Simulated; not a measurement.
# GdSe, PBE: a self-consistent calculation at fixed positions

Program: an electronic-structure code (development build), plane waves with its own PAW datasets. The cell is a known structure type with other elements put in, then strained and with its atoms displaced. It was generated, and needn't be a real material.

## Input

Lengths are in Å, energies in eV and positions fractional. Keys for the starting density, mixing and convergence are left out.

```yaml
crystal:
  lattice:
    - [0.001875, 2.856642, 2.879114]
    - [2.869011, 0.001885, 2.879105]
    - [2.863034, 2.850655, 0.007863]
  atoms:
    - { symbol: Gd, position: [0.416679, 0.480741, 0.574035] }
    - { symbol: Se, position: [0.018095, 0.973667, 0.030923] }
kpoints:
  mp_grid: { grid: [5, 5, 6], shift: [0.0, 0.0, 0.5] }
magnetization:
  spin_polarized: false
scf:
  occupations: { method: fermi_dirac }
  lower_state_search: "off"
hamiltonian:
  pseudopotentials: { kind: paw }
  xc: pbe
basis:
  ecutwfc: 420
```

## Result

- Free energy: -14797.9234 eV per cell, -7398.9617 eV per atom (its zero depends on the PAW datasets)
- Energy extrapolated to zero smearing: -14797.5200 eV per cell
- Valence electrons: 34
- k-points at the start of the run: 75
- Spin: not polarised

Electrons near each atom are the smooth valence density's integral over a sphere (radii in Å: Gd 1.40, Se 1.40). The spheres may overlap, only waves up to 11 Å⁻¹ are summed, and the values aren't ionic charges.

| Atom | Electrons |
|---|---|
| Gd 1 | 16.02 |
| Se 2 | 15.30 |

Long-wave Fourier components of the smooth valence density, as its integral over the cell times exp(-iG·r), in electrons:

| h k l | d, Å | Re | Im |
|---|---|---|---|
| 1 1 1 | 3.312 | 0.26 | -3.71 |
| 1 0 0 | 3.309 | 1.65 | -7.07 |
| 0 1 0 | 3.309 | 0.12 | 0.54 |
| 0 0 1 | 3.300 | 1.20 | 2.89 |
| 1 1 0 | 2.875 | 18.7 | 6.65 |
| 0 1 1 | 2.865 | 20.2 | -3.73 |
| 1 0 1 | 2.853 | 20.2 | -2.62 |
| 1 2 1 | 2.032 | 14.4 | 2.19 |
| 2 1 1 | 2.028 | 12.8 | 2.37 |
| 1 0 -1 | 2.027 | 11.6 | 6.28 |
| 1 -1 0 | 2.023 | 13.8 | 0.47 |
| 0 1 -1 | 2.022 | 13.0 | 6.48 |
| 1 1 2 | 2.020 | 13.9 | -4.49 |
| 2 2 1 | 1.734 | 3.08 | -4.40 |

This state isn't known to be the ground state.
